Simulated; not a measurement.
# Nd4O4, PBE: a self-consistent calculation at fixed positions

Program: an electronic-structure code (development build), plane waves with its own PAW datasets. The cell is a known structure type with other elements put in, at an estimated volume. It was generated, and needn't be a real material.

## Input

Lengths are in Å, energies in eV and positions fractional. Keys for the starting density, mixing and convergence are left out.

```yaml
crystal:
  lattice:
    - [5.69634473, 0.0, 0.0]
    - [3.85741543, -2.08528641, -6.15727555]
    - [3.85741543, 2.08528641, -6.15727555]
  atoms:
    - { symbol: Nd, position: [0.25, 0.75, 0.25] }
    - { symbol: Nd, position: [0.75, 0.25, 0.75] }
    - { symbol: Nd, position: [0.0, 0.5, 0.0] }
    - { symbol: Nd, position: [0.5, 0.0, 0.5] }
    - { symbol: O, position: [0.125, 0.4469, 0.3031] }
    - { symbol: O, position: [0.625, 0.9469, 0.8031] }
    - { symbol: O, position: [0.375, 0.0531, 0.1969] }
    - { symbol: O, position: [0.875, 0.5531, 0.6969] }
kpoints:
  mp_grid: { grid: [4, 5, 5], shift: [0.0, 0.5, 0.5] }
magnetization:
  spin_polarized: true
scf:
  occupations: { method: fermi_dirac }
hamiltonian:
  pseudopotentials: { kind: paw }
  xc: pbe
basis:
  ecutwfc: 420
```

## Result

- Free energy: -31604.5225 eV per cell, -3950.5653 eV per atom (its zero depends on the PAW datasets)
- Energy extrapolated to zero smearing: -31604.3104 eV per cell
- Valence electrons: 80
- k-points at the start of the run: 33
- Spin: collinear
- Total spin moment of the cell: about 15.4 μB

Electrons near each atom are the smooth valence density's integral over a sphere (radii in Å: Nd 1.40, O 0.95). The spheres may overlap, only waves up to 11 Å⁻¹ are summed, and the values aren't ionic charges. The spin moments are the program's own, from other spheres that don't overlap.

| Atom | Electrons | Spin moment, μB |
|---|---|---|
| Nd 1 | 11.71 | 3.22 |
| Nd 2 | 11.71 | 3.22 |
| Nd 3 | 11.71 | 3.22 |
| Nd 4 | 11.71 | 3.22 |
| O 5 | 5.66 | -0.06 |
| O 6 | 5.66 | -0.06 |
| O 7 | 5.66 | -0.06 |
| O 8 | 5.66 | -0.06 |

Long-wave Fourier components of the smooth valence density, as its integral over the cell times exp(-iG·r), in electrons:

| h k l | d, Å | Re | Im |
|---|---|---|---|
| 1 0 1 | 3.349 | -17.4 | 0.00 |
| 1 1 0 | 3.349 | -17.4 | 0.00 |
| 0 2 2 | 3.079 | 9.04 | 0.00 |
| 1 2 1 | 3.069 | 19.4 | 0.00 |
| 1 1 2 | 3.069 | -19.4 | 0.00 |
| 1 -1 0 | 2.830 | -32.3 | 0.00 |
| 1 0 -1 | 2.830 | 32.3 | 0.00 |
| 2 1 1 | 2.811 | -6.92 | 0.00 |
| 1 3 2 | 2.384 | 13.6 | 0.00 |
| 1 2 3 | 2.384 | 13.6 | 0.00 |
| 2 3 3 | 2.266 | -31.3 | 0.00 |
| 1 -2 -1 | 2.165 | 12.1 | 0.00 |
| 1 -1 -2 | 2.165 | 12.1 | 0.00 |
| 0 1 -1 | 2.085 | -6.36 | 0.00 |

This state isn't known to be the ground state. An open f shell has many self-consistent states, and a run often ends in a higher one.
